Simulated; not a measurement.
# GdCu2V, HSE06: a self-consistent calculation at fixed positions

Program: an electronic-structure code (development build), plane waves with its own PAW datasets. The cell is a known structure type with other elements put in, then strained and with its atoms displaced. It was generated, and needn't be a real material.

## Input

Lengths are in Å, energies in eV and positions fractional. Keys for the starting density, mixing and convergence are left out.

```yaml
crystal:
  lattice:
    - [0.015981, 3.132783, 3.274494]
    - [3.027681, 0.112974, 3.177501]
    - [3.150412, 3.158521, -0.009757]
  atoms:
    - { symbol: Gd, position: [0.474855, 0.520062, 0.514053], spin: 7.0 }
    - { symbol: Cu, position: [0.251775, 0.288226, 0.216724], spin: -1.0 }
    - { symbol: Cu, position: [0.740926, 0.742733, 0.761365], spin: 1.0 }
    - { symbol: V, position: [0.988265, 0.04298, 0.959026], spin: -2.0 }
kpoints:
  mp_grid: { grid: [3, 3, 3], shift: [0, 0, 0] }
magnetization:
  spin_polarized: true
scf:
  occupations: { method: fermi_dirac }
hamiltonian:
  pseudopotentials: { kind: paw }
  xc: hse06
basis:
  ecutwfc: 420
```

## Result

The hybrid ran on the mesh above. Its free energy and density were then corrected to a 5×5×5 mesh, by adding the change that a PBE run showed between the two meshes.

- Free energy: -25493.4073 eV per cell, -6373.3518 eV per atom (its zero depends on the PAW datasets)
- Valence electrons: 69
- k-points at the start of the run: 14
- Spin: collinear
- Total spin moment of the cell: about 3.8 μB

Electrons near each atom are the smooth valence density's integral over a sphere (radii in Å: Gd 1.40, Cu 1.40, V 1.40). The spheres may overlap, only waves up to 11 Å⁻¹ are summed, and the values aren't ionic charges. The spin moments are the program's own, from other spheres that don't overlap.

| Atom | Electrons | Spin moment, μB |
|---|---|---|
| Gd 1 | 16.02 | 6.98 |
| Cu 2 | 18.87 | -0.04 |
| Cu 3 | 18.89 | -0.04 |
| V 4 | 12.12 | -2.30 |

Long-wave Fourier components of the smooth valence density, as its integral over the cell times exp(-iG·r), in electrons:

| h k l | d, Å | Re | Im |
|---|---|---|---|
| 0 0 1 | 3.678 | 1.50 | 3.81 |
| 1 1 1 | 3.663 | -1.49 | 1.27 |
| 1 0 0 | 3.631 | -3.59 | -1.23 |
| 0 1 0 | 3.487 | -7.19 | -0.56 |
| 1 1 0 | 3.228 | -9.97 | 0.84 |
| 1 0 1 | 3.086 | -10.7 | 0.84 |
| 0 1 1 | 3.077 | -10.7 | -1.53 |
| 1 0 -1 | 2.267 | 38.5 | -0.46 |
| 2 1 1 | 2.264 | 39.0 | 2.09 |
| 1 1 2 | 2.231 | 38.1 | 2.51 |
| 0 1 -1 | 2.199 | 36.1 | -7.36 |
| 1 2 1 | 2.190 | 37.3 | -5.11 |
| 1 -1 0 | 2.131 | 36.2 | 6.91 |
| 2 1 0 | 1.956 | 4.11 | -2.12 |

This state isn't known to be the ground state.
